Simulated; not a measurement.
# K2Al2F8, BLYP: a self-consistent calculation at fixed positions

Program: an electronic-structure code (development build), plane waves with its own PAW datasets. The cell is disordered. It was generated, and needn't be a real material.

## Input

Lengths are in Å, energies in eV and positions fractional. Keys for the starting density, mixing and convergence are left out.

```yaml
crystal:
  lattice:
    - [6.153615, -0.675504, 0.757821]
    - [1.568594, 4.930269, 0.935732]
    - [0.848631, 0.017805, 5.757943]
  atoms:
    - { symbol: K, position: [0.500399, 0.306432, 0.019973] }
    - { symbol: K, position: [0.170926, 0.939475, 0.566928] }
    - { symbol: Al, position: [0.920405, 0.915582, 0.164895] }
    - { symbol: Al, position: [0.880973, 0.509879, 0.591757] }
    - { symbol: F, position: [0.572224, 0.614463, 0.431552] }
    - { symbol: F, position: [0.846345, 0.513238, 0.230387] }
    - { symbol: F, position: [0.191562, 0.371584, 0.743225] }
    - { symbol: F, position: [0.532433, 0.832411, 0.858888] }
    - { symbol: F, position: [0.706171, 0.919532, 0.553934] }
    - { symbol: F, position: [0.970524, 0.319844, 0.006038] }
    - { symbol: F, position: [0.091481, 0.590394, 0.984756] }
    - { symbol: F, position: [0.287922, 0.810442, 0.089714] }
kpoints:
  mp_grid: { grid: [3, 4, 3], shift: [0.0, 0.0, 0.0] }
magnetization:
  spin_polarized: false
scf:
  occupations: { method: tetrahedron }
  lower_state_search: "off"
hamiltonian:
  pseudopotentials: { kind: paw }
  xc: blyp
basis:
  ecutwfc: 420
```

## Result

- Free energy: -10644.2717 eV per cell, -887.0226 eV per atom (its zero depends on the PAW datasets)
- Valence electrons: 80
- k-points at the start of the run: 19
- Spin: not polarised

Electrons near each atom are the smooth valence density's integral over a sphere (radii in Å: K 1.40, Al 1.40, F 0.96). The spheres may overlap, only waves up to 11 Å⁻¹ are summed, and the values aren't ionic charges.

| Atom | Electrons |
|---|---|
| K 1 | 7.84 |
| K 2 | 7.86 |
| Al 3 | 1.78 |
| Al 4 | 1.73 |
| F 5 | 6.63 |
| F 6 | 6.69 |
| F 7 | 6.67 |
| F 8 | 6.60 |
| F 9 | 6.62 |
| F 10 | 6.68 |
| F 11 | 6.73 |
| F 12 | 6.63 |

Long-wave Fourier components of the smooth valence density, as the integral over the cell of the density times exp(-iG·r), in electrons:

| h k l | d, Å | Re | Im |
|---|---|---|---|
| 1 0 0 | 5.933 | 1.09 | -3.56 |
| 0 0 1 | 5.526 | 11.0 | 3.09 |
| 0 1 0 | 5.055 | -8.95 | 9.49 |
| 1 0 1 | 4.597 | 12.5 | -10.7 |
| 1 1 0 | 4.207 | -7.71 | -10.2 |
| 0 1 1 | 4.108 | -8.52 | -0.41 |
| 1 1 1 | 3.991 | -8.59 | -5.08 |
| 1 0 -1 | 3.652 | -4.02 | -7.36 |
| 1 -1 0 | 3.567 | -7.42 | 5.43 |
| 0 1 -1 | 3.441 | -13.5 | -14.8 |
| 1 -1 1 | 3.014 | -32.6 | 3.93 |
| 1 -1 -1 | 2.981 | -5.56 | -4.07 |
| 2 0 0 | 2.966 | 2.67 | -11.9 |
| 1 1 -1 | 2.940 | 4.52 | 10.7 |

This state isn't known to be the ground state.
